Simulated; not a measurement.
# Ir2, a composed functional: a self-consistent calculation at fixed positions

Program: an electronic-structure code (development build), plane waves with its own PAW datasets. The system is an isolated atom, molecule or cluster in a periodic box.

## Input

Lengths are in Å, energies in eV and positions fractional. Keys for the starting density, mixing and convergence are left out.

```yaml
crystal:
  lattice:
    - [10.010819, 0.0, 0.0]
    - [0.0, 8.866033, 0.0]
    - [0.0, 0.0, 13.921128]
  atoms:
    - { symbol: Ir, position: [0.558149, 0.415562, 0.017373] }
    - { symbol: Ir, position: [0.535946, 0.360702, 0.281907] }
kpoints:
  mp_grid: { grid: [1, 1, 1], shift: [0.0, 0.0, 0.0] }
magnetization:
  spin_polarized: false
scf:
  occupations: { method: cold, width: 0.2741 }
  lower_state_search: "off"
hamiltonian:
  pseudopotentials: { kind: paw }
  xc: { exchange: r2scan, correlation: pbe }
basis:
  ecutwfc: 500
```

## Result

- Free energy: -23875.3780 eV per cell, -11937.6890 eV per atom (its zero depends on the PAW datasets)
- Energy extrapolated to zero smearing: -23875.3293 eV per cell
- Valence electrons: 34
- k-points at the start of the run: 1
- Spin: not polarised

Electrons near each atom are the smooth valence density's integral over a sphere (radii in Å: Ir 1.40). The spheres may overlap, only waves up to 11 Å⁻¹ are summed, and the values aren't ionic charges.

| Atom | Electrons |
|---|---|
| Ir 1 | 15.35 |
| Ir 2 | 15.35 |

Long-wave Fourier components of the smooth valence density, as its integral over the cell times exp(-iG·r), in electrons:

| h k l | d, Å | Re | Im |
|---|---|---|---|
| 0 0 1 | 13.921 | 13.2 | -18.1 |
| 1 0 0 | 10.011 | -30.7 | 9.36 |
| 0 1 0 | 8.866 | -23.9 | -20.2 |
| 1 0 1 | 8.128 | -7.48 | 21.5 |
| 1 0 -1 | 8.128 | -15.6 | -11.8 |
| 0 1 1 | 7.478 | -23.8 | 5.75 |
| 0 1 -1 | 7.478 | 1.21 | -16.7 |
| 0 0 2 | 6.961 | 0.77 | 2.42 |
| 1 1 0 | 6.637 | 26.9 | 11.6 |
| 1 -1 0 | 6.637 | 16.2 | -25.2 |
| 1 1 1 | 5.991 | 21.0 | -12.4 |
| 1 1 -1 | 5.991 | 3.13 | 13.8 |
| 1 -1 1 | 5.991 | -6.31 | -16.4 |
| 1 -1 -1 | 5.991 | 21.9 | -1.28 |

A later search on this cell and these settings reached a state 114 meV per atom lower, so the state above isn't the ground state.
